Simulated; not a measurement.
# AuSc, r2SCAN: a self-consistent calculation at fixed positions

Program: an electronic-structure code (development build), plane waves with its own PAW datasets. The cell is a crystal's, with a point defect. It was generated, and needn't be a real material.

## Input

Lengths are in Å, energies in eV and positions fractional. Keys for the starting density, mixing and convergence are left out.

```yaml
crystal:
  lattice:
    - [3.443551, -0.018977, 0.064684]
    - [-0.018977, 3.458164, -0.090204]
    - [0.064684, -0.090204, 3.381225]
  atoms:
    - { symbol: Au, position: [0.494367, 0.468323, 0.488925] }
    - { symbol: Sc, position: [0.038774, 0.021944, 0.035812] }
kpoints:
  mp_grid: { grid: [5, 5, 5], shift: [0.0, 0.5, 0.5] }
magnetization:
  spin_polarized: false
scf:
  occupations: { method: fermi_dirac }
  lower_state_search: "off"
hamiltonian:
  pseudopotentials: { kind: paw }
  xc: r2scan
basis:
  ecutwfc: 500
```

## Result

- Free energy: -15305.6807 eV per cell, -7652.8404 eV per atom (its zero depends on the PAW datasets)
- Energy extrapolated to zero smearing: -15305.6522 eV per cell
- Valence electrons: 30
- k-points at the start of the run: 63
- Spin: not polarised

Electrons near each atom are the smooth valence density's integral over a sphere (radii in Å: Au 1.40, Sc 1.40). The spheres may overlap, only waves up to 11 Å⁻¹ are summed, and the values aren't ionic charges.

| Atom | Electrons |
|---|---|
| Au 1 | 17.95 |
| Sc 2 | 9.46 |

Long-wave Fourier components of the smooth valence density, as its integral over the cell times exp(-iG·r), in electrons:

| h k l | d, Å | Re | Im |
|---|---|---|---|
| 0 1 0 | 3.454 | -5.96 | -3.60 |
| 1 0 0 | 3.442 | -6.32 | -2.18 |
| 0 0 1 | 3.376 | -6.22 | -2.47 |
| 0 1 -1 | 2.480 | 14.7 | 1.69 |
| 1 0 1 | 2.457 | 14.0 | -1.33 |
| 1 -1 0 | 2.450 | 14.4 | -2.08 |
| 1 1 0 | 2.427 | 13.8 | 0.28 |
| 1 0 -1 | 2.366 | 14.0 | -0.40 |
| 0 1 1 | 2.353 | 13.2 | 0.64 |
| 1 -1 1 | 2.046 | -3.18 | -0.70 |
| 1 1 -1 | 1.980 | -2.73 | -1.75 |
| 1 1 1 | 1.961 | -3.10 | -4.29 |
| 1 -1 -1 | 1.925 | -2.45 | 1.96 |
| 0 2 0 | 1.727 | 7.95 | 1.20 |

This state isn't known to be the ground state.
